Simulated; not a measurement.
# Pt4Gd2Sn2, r2SCAN: a self-consistent calculation at fixed positions

Program: an electronic-structure code (development build), plane waves with its own PAW datasets. The cell is strained, with displaced atoms. It was generated, and needn't be a real material.

## Input

Lengths are in Å, energies in eV and positions fractional. Keys for the starting density, mixing and convergence are left out.

```yaml
crystal:
  lattice:
    - [2.304897, 4.047895, 0.029712]
    - [-2.348422, 4.073024, -0.01241]
    - [0.084272, 0.019986, 8.833065]
  atoms:
    - { symbol: Pt, position: [0.356406, 0.316018, 0.57961] }
    - { symbol: Pt, position: [0.6654, 0.678376, 0.092464] }
    - { symbol: Pt, position: [0.335771, 0.325194, 0.914062] }
    - { symbol: Pt, position: [0.670246, 0.662016, 0.399858] }
    - { symbol: Gd, position: [0.327696, 0.32805, 0.257093] }
    - { symbol: Gd, position: [0.669008, 0.648691, 0.745662] }
    - { symbol: Sn, position: [0.97739, 0.020405, 0.003807] }
    - { symbol: Sn, position: [0.968059, 0.016777, 0.511445] }
kpoints:
  mp_grid: { grid: [5, 5, 2], shift: [0.0, 0.5, 0.5] }
magnetization:
  spin_polarized: true
scf:
  occupations: { method: gaussian, width: 0.0114 }
hamiltonian:
  pseudopotentials: { kind: paw }
  xc: r2scan
basis:
  ecutwfc: 500
```

## Result

- Free energy: -80924.5599 eV per cell, -10115.5700 eV per atom (its zero depends on the PAW datasets)
- Energy extrapolated to zero smearing: -80924.5598 eV per cell
- Valence electrons: 136
- k-points at the start of the run: 25
- Spin: collinear
- Total spin moment of the cell: about 14.2 μB

Electrons near each atom are the smooth valence density's integral over a sphere (radii in Å: Pt 1.40, Gd 1.40, Sn 1.40). The spheres may overlap, only waves up to 11 Å⁻¹ are summed, and the values aren't ionic charges. The spin moments are the program's own, from other spheres that don't overlap.

| Atom | Electrons | Spin moment, μB |
|---|---|---|
| Pt 1 | 17.12 | -0.04 |
| Pt 2 | 17.06 | -0.04 |
| Pt 3 | 17.03 | -0.04 |
| Pt 4 | 17.08 | -0.04 |
| Gd 5 | 15.75 | 7.02 |
| Gd 6 | 15.67 | 7.04 |
| Sn 7 | 12.31 | -0.01 |
| Sn 8 | 12.37 | -0.01 |

Long-wave Fourier components of the smooth valence density, as the integral over the cell of the density times exp(-iG·r), in electrons:

| h k l | d, Å | Re | Im |
|---|---|---|---|
| 0 0 1 | 8.832 | -1.03 | -1.82 |
| 0 0 2 | 4.416 | 18.4 | -0.48 |
| 1 1 0 | 4.060 | -20.3 | 0.49 |
| 0 1 0 | 4.056 | -18.4 | -4.10 |
| 1 0 0 | 4.018 | -21.2 | 4.58 |
| 0 1 -1 | 3.705 | -3.20 | 0.81 |
| 1 1 1 | 3.696 | -3.36 | 2.07 |
| 1 0 1 | 3.683 | 3.22 | -0.63 |
| 1 1 -1 | 3.683 | 1.54 | -4.93 |
| 0 1 1 | 3.666 | 4.69 | 1.84 |
| 1 0 -1 | 3.632 | -0.39 | -1.01 |
| 0 1 -2 | 3.008 | 17.3 | -0.86 |
| 1 0 2 | 2.999 | 17.9 | -0.34 |
| 1 1 2 | 2.996 | 16.1 | 2.54 |

This state isn't known to be the ground state.
